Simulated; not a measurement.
# NdPd, a composed functional: a self-consistent calculation at fixed positions

Program: an electronic-structure code (development build), plane waves with its own PAW datasets. The cell is a known structure type with other elements put in, at an estimated volume. It was generated, and needn't be a real material.

## Input

Lengths are in Å, energies in eV and positions fractional. Keys for the starting density, mixing and convergence are left out.

```yaml
crystal:
  lattice:
    - [3.575057, 0.0, 0.0]
    - [0.0, 3.575057, 0.0]
    - [0.0, 0.0, 3.575057]
  atoms:
    - { symbol: Nd, position: [0.5, 0.5, 0.5] }
    - { symbol: Pd, position: [0.0, 0.0, 0.0] }
kpoints:
  mp_grid: { grid: [5, 5, 5], shift: [0.5, 0.5, 0.5] }
magnetization:
  spin_polarized: false
scf:
  occupations: { method: fermi_dirac }
  lower_state_search: "off"
hamiltonian:
  pseudopotentials: { kind: paw }
  xc: { exchange: { slater: 0.24, b88: 0.76 }, correlation: pbe }
basis:
  ecutwfc: 420
```

## Result

- Free energy: -14232.7605 eV per cell, -7116.3802 eV per atom (its zero depends on the PAW datasets)
- Energy extrapolated to zero smearing: -14232.4577 eV per cell
- Valence electrons: 32
- k-points at the start of the run: 10
- Spin: not polarised

Electrons near each atom are the smooth valence density's integral over a sphere (radii in Å: Nd 1.40, Pd 1.40). The spheres may overlap, only waves up to 11 Å⁻¹ are summed, and the values aren't ionic charges.

| Atom | Electrons |
|---|---|
| Nd 1 | 11.56 |
| Pd 2 | 17.26 |

Long-wave Fourier components of the smooth valence density, as the integral over the cell of the density times exp(-iG·r), in electrons:

| h k l | d, Å | Re | Im |
|---|---|---|---|
| 0 0 1 | 3.575 | 5.25 | 0.00 |
| 0 1 0 | 3.575 | 5.25 | 0.00 |
| 1 0 0 | 3.575 | 5.25 | 0.00 |
| 0 1 1 | 2.528 | 15.0 | 0.00 |
| 0 1 -1 | 2.528 | 15.0 | 0.00 |
| 1 0 1 | 2.528 | 15.0 | 0.00 |
| 1 0 -1 | 2.528 | 15.0 | 0.00 |
| 1 1 0 | 2.528 | 15.0 | 0.00 |
| 1 -1 0 | 2.528 | 15.0 | 0.00 |
| 1 1 1 | 2.064 | 4.17 | 0.00 |
| 1 1 -1 | 2.064 | 4.17 | 0.00 |
| 1 -1 1 | 2.064 | 4.17 | 0.00 |
| 1 -1 -1 | 2.064 | 4.17 | 0.00 |
| 0 0 2 | 1.788 | 8.35 | 0.00 |

This state isn't known to be the ground state. Spin polarisation was switched off, and a magnetic state may lie much lower.
